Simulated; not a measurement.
# Hg2Cl2, a composed functional: a self-consistent calculation at fixed positions

Program: an electronic-structure code (development build), plane waves with its own PAW datasets. The cell matches entry 9008395 of the Crystallography Open Database, at 0.990 times its volume per atom.

## Input

Lengths are in Å, energies in eV and positions fractional. Keys for the starting density, mixing and convergence are left out.

```yaml
crystal:
  lattice:
    - [-2.23205899, 2.23205899, 5.43397613]
    - [2.23205899, -2.23205899, 5.43397613]
    - [2.23205899, 2.23205899, -5.43397613]
  atoms:
    - { symbol: Hg, position: [0.119, 0.119, 0.0] }
    - { symbol: Hg, position: [0.881, 0.881, 0.0] }
    - { symbol: Cl, position: [0.3356, 0.3356, 0.0] }
    - { symbol: Cl, position: [0.6644, 0.6644, 0.0] }
kpoints:
  mp_grid: { grid: [4, 4, 6], shift: [0.0, 0.0, 0.0] }
magnetization:
  spin_polarized: false
scf:
  occupations: { method: fermi_dirac }
  lower_state_search: "off"
hamiltonian:
  pseudopotentials: { kind: paw }
  xc: { exchange: slater, correlation: vwn5 }
basis:
  ecutwfc: 420
```

## Result

- Free energy: -29137.1060 eV per cell, -7284.2765 eV per atom (its zero depends on the PAW datasets)
- Energy extrapolated to zero smearing: -29137.1060 eV per cell
- Valence electrons: 54
- k-points at the start of the run: 34
- Spin: not polarised

Electrons near each atom are the smooth valence density's integral over a sphere (radii in Å: Hg 1.40, Cl 1.28). The spheres may overlap, only waves up to 11 Å⁻¹ are summed, and the values aren't ionic charges.

| Atom | Electrons |
|---|---|
| Hg 1 | 18.58 |
| Hg 2 | 18.58 |
| Cl 3 | 6.19 |
| Cl 4 | 6.19 |

Long-wave Fourier components of the smooth valence density, as its integral over the cell times exp(-iG·r), in electrons:

| h k l | d, Å | Re | Im |
|---|---|---|---|
| 1 1 -1 | 5.434 | -2.75 | 0.00 |
| 0 1 0 | 4.129 | 17.5 | 0.00 |
| 0 1 -1 | 4.129 | 17.5 | 0.00 |
| 1 0 0 | 4.129 | 17.5 | 0.00 |
| 1 0 -1 | 4.129 | 17.5 | 0.00 |
| 0 0 1 | 3.157 | 33.4 | 0.00 |
| 1 -1 0 | 3.157 | 33.4 | 0.00 |
| 1 2 -2 | 2.813 | -8.23 | 0.00 |
| 1 2 -1 | 2.813 | -8.23 | 0.00 |
| 2 1 -2 | 2.813 | -8.23 | 0.00 |
| 2 1 -1 | 2.813 | -8.23 | 0.00 |
| 0 2 -1 | 2.729 | -1.05 | 0.00 |
| 1 1 0 | 2.729 | -1.05 | 0.00 |
| 1 1 -2 | 2.729 | -1.05 | 0.00 |

This state isn't known to be the ground state.
